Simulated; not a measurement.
# Hf10Sn6, r2SCAN: a self-consistent calculation at fixed positions

Program: an electronic-structure code (development build), plane waves with its own PAW datasets. The cell is disordered. It was generated, and needn't be a real material.

## Input

Lengths are in Å, energies in eV and positions fractional. Keys for the starting density, mixing and convergence are left out.

```yaml
crystal:
  lattice:
    - [7.489945, -1.74329, -0.227972]
    - [0.989664, 5.893345, -0.484152]
    - [-0.203969, 0.032315, 8.424981]
  atoms:
    - { symbol: Hf, position: [0.73231, 0.26654, 0.767224] }
    - { symbol: Hf, position: [0.808698, 0.25992, 0.422297] }
    - { symbol: Hf, position: [0.244551, 0.179708, 0.285011] }
    - { symbol: Hf, position: [0.474913, 0.896801, 0.605514] }
    - { symbol: Sn, position: [0.141657, 0.660198, 0.130461] }
    - { symbol: Sn, position: [0.798441, 0.642979, 0.10443] }
    - { symbol: Sn, position: [0.538144, 0.736948, 0.911148] }
    - { symbol: Sn, position: [0.811442, 0.745231, 0.421624] }
    - { symbol: Sn, position: [0.762405, 0.202119, 0.099252] }
    - { symbol: Sn, position: [0.323093, 0.452008, 0.736422] }
    - { symbol: Hf, position: [0.006601, 0.656074, 0.801883] }
    - { symbol: Hf, position: [0.501984, 0.822218, 0.243564] }
    - { symbol: Hf, position: [0.433057, 0.180992, 0.975868] }
    - { symbol: Hf, position: [0.056077, 0.132976, 0.954486] }
    - { symbol: Hf, position: [0.108571, 0.074177, 0.604883] }
    - { symbol: Hf, position: [0.15335, 0.604903, 0.464372] }
kpoints:
  mp_grid: { grid: [3, 3, 2], shift: [0.5, 0.5, 0.5] }
magnetization:
  spin_polarized: false
scf:
  occupations: { method: fermi_dirac, width: 0.0422 }
  lower_state_search: "off"
hamiltonian:
  pseudopotentials: { kind: paw }
  xc: r2scan
basis:
  ecutwfc: 500
```

## Result

- Free energy: -193554.2228 eV per cell, -12097.1389 eV per atom (its zero depends on the PAW datasets)
- Energy extrapolated to zero smearing: -193554.1798 eV per cell
- Valence electrons: 344
- k-points at the start of the run: 9
- Spin: not polarised

Electrons near each atom are the smooth valence density's integral over a sphere (radii in Å: Hf 1.40, Sn 1.40). The spheres may overlap, only waves up to 11 Å⁻¹ are summed, and the values aren't ionic charges.

| Atom | Electrons |
|---|---|
| Hf 1 | 23.95 |
| Hf 2 | 23.90 |
| Hf 3 | 23.85 |
| Hf 4 | 23.88 |
| Sn 5 | 12.47 |
| Sn 6 | 12.64 |
| Sn 7 | 12.59 |
| Sn 8 | 12.52 |
| Sn 9 | 12.76 |
| Sn 10 | 12.61 |
| Hf 11 | 23.92 |
| Hf 12 | 24.00 |
| Hf 13 | 24.10 |
| Hf 14 | 24.08 |
| Hf 15 | 24.00 |
| Hf 16 | 24.07 |

Long-wave Fourier components of the smooth valence density, as its integral over the cell times exp(-iG·r), in electrons:

| h k l | d, Å | Re | Im |
|---|---|---|---|
| 0 0 1 | 8.385 | -2.43 | 11.7 |
| 1 0 0 | 7.666 | 15.8 | -17.2 |
| 0 1 0 | 5.963 | 26.5 | -19.1 |
| 1 0 -1 | 5.832 | -13.1 | -2.97 |
| 1 0 1 | 5.498 | -16.8 | 22.7 |
| 0 1 -1 | 5.066 | -12.0 | -14.7 |
| 1 -1 0 | 4.861 | -38.1 | 3.64 |
| 0 1 1 | 4.677 | 11.4 | -22.3 |
| 1 1 0 | 4.567 | -18.2 | -26.3 |
| 1 -1 1 | 4.264 | 39.5 | -31.1 |
| 0 0 2 | 4.193 | 7.04 | 13.6 |
| 1 1 -1 | 4.190 | 7.88 | -18.7 |
| 1 -1 -1 | 4.149 | 11.4 | -15.9 |
| 1 1 1 | 3.852 | -25.0 | 35.6 |

This state isn't known to be the ground state.
